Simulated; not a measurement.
# BiAgCs2Mg5, PBE: a self-consistent calculation at fixed positions

Program: an electronic-structure code (development build), plane waves with its own PAW datasets. The cell is a crystal's, with a point defect. It was generated, and needn't be a real material.

## Input

Lengths are in Å, energies in eV and positions fractional. Keys for the starting density, mixing and convergence are left out.

```yaml
crystal:
  lattice:
    - [-0.023836, 4.915389, 4.885861]
    - [4.96512, -0.047239, 4.909263]
    - [4.992274, 4.965946, -0.074393]
  atoms:
    - { symbol: Bi, position: [6.9e-05, 0.996215, 0.995158] }
    - { symbol: Ag, position: [0.491766, 0.496874, 0.497865] }
    - { symbol: Cs, position: [0.752566, 0.747904, 0.742505] }
    - { symbol: Cs, position: [0.245003, 0.250813, 0.247545] }
    - { symbol: Mg, position: [0.750015, 0.756364, 0.241962] }
    - { symbol: Mg, position: [0.245938, 0.75291, 0.758033] }
    - { symbol: Mg, position: [0.757446, 0.244886, 0.246694] }
    - { symbol: Mg, position: [0.742892, 0.247502, 0.761961] }
    - { symbol: Mg, position: [0.241015, 0.753892, 0.254854] }
kpoints:
  mp_grid: { grid: [3, 3, 3], shift: [0.5, 0.5, 0.5] }
magnetization:
  spin_polarized: false
scf:
  occupations: { method: fermi_dirac }
  lower_state_search: "off"
hamiltonian:
  pseudopotentials: { kind: paw }
  xc: pbe
basis:
  ecutwfc: 420
```

## Result

- Free energy: -40941.4584 eV per cell, -4549.0509 eV per atom (its zero depends on the PAW datasets)
- Energy extrapolated to zero smearing: -40941.3737 eV per cell
- Valence electrons: 102
- k-points at the start of the run: 14
- Spin: not polarised

Electrons near each atom are the smooth valence density's integral over a sphere (radii in Å: Bi 1.40, Ag 1.40, Cs 1.40, Mg 1.40). The spheres may overlap, only waves up to 11 Å⁻¹ are summed, and the values aren't ionic charges.

| Atom | Electrons |
|---|---|
| Bi 1 | 13.45 |
| Ag 2 | 18.26 |
| Cs 3 | 6.73 |
| Cs 4 | 6.73 |
| Mg 5 | 9.20 |
| Mg 6 | 9.18 |
| Mg 7 | 9.13 |
| Mg 8 | 9.15 |
| Mg 9 | 9.17 |

Long-wave Fourier components of the smooth valence density, as its integral over the cell times exp(-iG·r), in electrons:

| h k l | d, Å | Re | Im |
|---|---|---|---|
| 0 0 1 | 5.790 | -3.40 | -8.70 |
| 0 1 0 | 5.748 | -3.65 | 8.76 |
| 1 0 0 | 5.711 | -3.63 | 7.91 |
| 1 1 1 | 5.674 | -4.13 | 7.99 |
| 0 1 1 | 4.990 | 24.9 | 0.02 |
| 1 0 1 | 4.964 | 24.9 | 1.00 |
| 1 1 0 | 4.934 | 41.8 | 2.34 |
| 0 1 -1 | 3.534 | 23.6 | 0.07 |
| 1 0 -1 | 3.527 | 23.5 | 1.93 |
| 1 1 2 | 3.520 | 8.51 | 4.61 |
| 1 -1 0 | 3.518 | 8.56 | -0.01 |
| 1 2 1 | 3.491 | 23.2 | 2.73 |
| 2 1 1 | 3.465 | 23.0 | 1.57 |
| 0 1 2 | 3.019 | -4.86 | -6.97 |

This state isn't known to be the ground state.
